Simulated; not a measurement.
# Ga2Gd, a composed functional: a self-consistent calculation at fixed positions

Program: an electronic-structure code (development build), plane waves with its own PAW datasets. The cell is a known structure type with other elements put in, then strained and with its atoms displaced. It was generated, and needn't be a real material.

## Input

Lengths are in Å, energies in eV and positions fractional. Keys for the starting density, mixing and convergence are left out.

```yaml
crystal:
  lattice:
    - [2.154447, 3.744391, -0.00292]
    - [-2.169654, 3.753172, 0.001542]
    - [-0.004463, -0.000796, 4.3301]
  atoms:
    - { symbol: Ga, position: [0.338079, 0.326977, 0.497084] }
    - { symbol: Ga, position: [0.676255, 0.673056, 0.50213] }
    - { symbol: Gd, position: [0.977743, 0.054782, 0.98239] }
kpoints:
  mp_grid: { grid: [5, 5, 4], shift: [0.5, 0.5, 0.0] }
magnetization:
  spin_polarized: false
scf:
  occupations: { method: fermi_dirac, width: 0.0282 }
  lower_state_search: standard
hamiltonian:
  pseudopotentials: { kind: paw }
  xc: { exchange: r2scan, correlation: pbe }
basis:
  ecutwfc: 500
```

## Result

- Free energy: -16918.4388 eV per cell, -5639.4796 eV per atom (its zero depends on the PAW datasets)
- Energy extrapolated to zero smearing: -16918.4332 eV per cell
- Valence electrons: 44
- k-points at the start of the run: 51
- Spin: not polarised

Electrons near each atom are the smooth valence density's integral over a sphere (radii in Å: Ga 1.40, Gd 1.40). The spheres may overlap, only waves up to 11 Å⁻¹ are summed, and the values aren't ionic charges.

| Atom | Electrons |
|---|---|
| Ga 1 | 12.22 |
| Ga 2 | 12.22 |
| Gd 3 | 15.75 |

Long-wave Fourier components of the smooth valence density, as its integral over the cell times exp(-iG·r), in electrons:

| h k l | d, Å | Re | Im |
|---|---|---|---|
| 0 0 1 | 4.330 | -8.12 | 1.44 |
| 0 1 0 | 3.752 | 2.14 | -4.20 |
| 1 1 0 | 3.749 | 0.94 | -2.01 |
| 1 0 0 | 3.739 | 2.30 | 2.18 |
| 0 1 1 | 2.838 | 17.7 | -2.29 |
| 1 1 -1 | 2.835 | 18.9 | -3.55 |
| 1 1 1 | 2.834 | 19.9 | -1.35 |
| 0 1 -1 | 2.833 | 17.5 | -4.41 |
| 1 0 -1 | 2.833 | 18.8 | -0.13 |
| 1 0 1 | 2.827 | 18.0 | 2.12 |
| 1 2 0 | 2.168 | 20.9 | -4.58 |
| 0 0 2 | 2.165 | 21.9 | 1.70 |
| 1 -1 0 | 2.162 | 21.2 | 2.83 |
| 2 1 0 | 2.160 | 21.9 | -1.79 |

This state isn't known to be the ground state.
